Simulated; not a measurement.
# CrLi7Cl8, r2SCAN: a self-consistent calculation at fixed positions

Program: an electronic-structure code (development build), plane waves with its own PAW datasets. The cell is a crystal's, with a point defect. It was generated, and needn't be a real material.

## Input

Lengths are in Å, energies in eV and positions fractional. Keys for the starting density, mixing and convergence are left out.

```yaml
crystal:
  lattice:
    - [0.0, 5.09165409, 5.09165409]
    - [5.09165409, 0.0, 5.09165409]
    - [5.09165409, 5.09165409, 0.0]
  atoms:
    - { symbol: Cr, position: [0.0, 0.0, 0.0], spin: 3.0 }
    - { symbol: Li, position: [0.0, 0.0, 0.5] }
    - { symbol: Li, position: [0.0, 0.5, 0.0] }
    - { symbol: Li, position: [0.0, 0.5, 0.5] }
    - { symbol: Li, position: [0.5, 0.0, 0.0] }
    - { symbol: Li, position: [0.5, 0.0, 0.5] }
    - { symbol: Li, position: [0.5, 0.5, 0.0] }
    - { symbol: Li, position: [0.5, 0.5, 0.5] }
    - { symbol: Cl, position: [0.25, 0.25, 0.25] }
    - { symbol: Cl, position: [0.249039465, 0.249039465, 0.750960535] }
    - { symbol: Cl, position: [0.249039465, 0.750960535, 0.249039465] }
    - { symbol: Cl, position: [0.249039465, 0.750960535, 0.750960535] }
    - { symbol: Cl, position: [0.750960535, 0.249039465, 0.249039465] }
    - { symbol: Cl, position: [0.750960535, 0.249039465, 0.750960535] }
    - { symbol: Cl, position: [0.750960535, 0.750960535, 0.249039465] }
    - { symbol: Cl, position: [0.75, 0.75, 0.75] }
kpoints:
  mp_grid: { grid: [3, 3, 3], shift: [0.0, 0.0, 0.0] }
magnetization:
  spin_polarized: true
scf:
  occupations: { method: gaussian, width: 0.0976 }
hamiltonian:
  pseudopotentials: { kind: paw }
  xc: r2scan
basis:
  ecutwfc: 500
total_charge: 2
```

## Result

- Free energy: -13527.2392 eV per cell, -845.4524 eV per atom (its zero depends on the PAW datasets)
- Energy extrapolated to zero smearing: -13527.2392 eV per cell
- Valence electrons: 89
- k-points at the start of the run: 4
- Spin: collinear
- Total spin moment of the cell: about 3.0 μB

Electrons near each atom are the smooth valence density's integral over a sphere (radii in Å: Cr 1.40, Li 1.40, Cl 1.28). The spheres may overlap, only waves up to 11 Å⁻¹ are summed, and the values aren't ionic charges. The spin moments are the program's own, from other spheres that don't overlap.

| Atom | Electrons | Spin moment, μB |
|---|---|---|
| Cr 1 | 12.62 | 2.92 |
| Li 2 | 2.64 | 0.00 |
| Li 3 | 2.64 | 0.00 |
| Li 4 | 2.64 | 0.00 |
| Li 5 | 2.64 | 0.00 |
| Li 6 | 2.64 | 0.00 |
| Li 7 | 2.64 | 0.00 |
| Li 8 | 2.55 | -0.01 |
| Cl 9 | 6.25 | 0.00 |
| Cl 10 | 6.22 | -0.03 |
| Cl 11 | 6.22 | -0.03 |
| Cl 12 | 6.22 | -0.03 |
| Cl 13 | 6.22 | -0.03 |
| Cl 14 | 6.22 | -0.03 |
| Cl 15 | 6.22 | -0.03 |
| Cl 16 | 6.25 | 0.00 |

Long-wave Fourier components of the smooth valence density, as its integral over the cell times exp(-iG·r), in electrons:

| h k l | d, Å | Re | Im |
|---|---|---|---|
| 0 0 1 | 5.879 | 9.93 | 0.00 |
| 0 1 0 | 5.879 | 9.93 | 0.00 |
| 1 0 0 | 5.879 | 9.93 | 0.00 |
| 1 1 1 | 5.879 | 9.93 | 0.00 |
| 0 1 1 | 5.092 | 8.95 | 0.00 |
| 1 0 1 | 5.092 | 8.95 | 0.00 |
| 1 1 0 | 5.092 | 8.95 | 0.00 |
| 0 1 -1 | 3.600 | 8.20 | 0.00 |
| 1 0 -1 | 3.600 | 8.20 | 0.00 |
| 1 1 2 | 3.600 | 8.20 | 0.00 |
| 1 2 1 | 3.600 | 8.20 | 0.00 |
| 1 -1 0 | 3.600 | 8.20 | 0.00 |
| 2 1 1 | 3.600 | 8.20 | 0.00 |
| 0 1 2 | 3.070 | 7.44 | 0.00 |

This state isn't known to be the ground state.
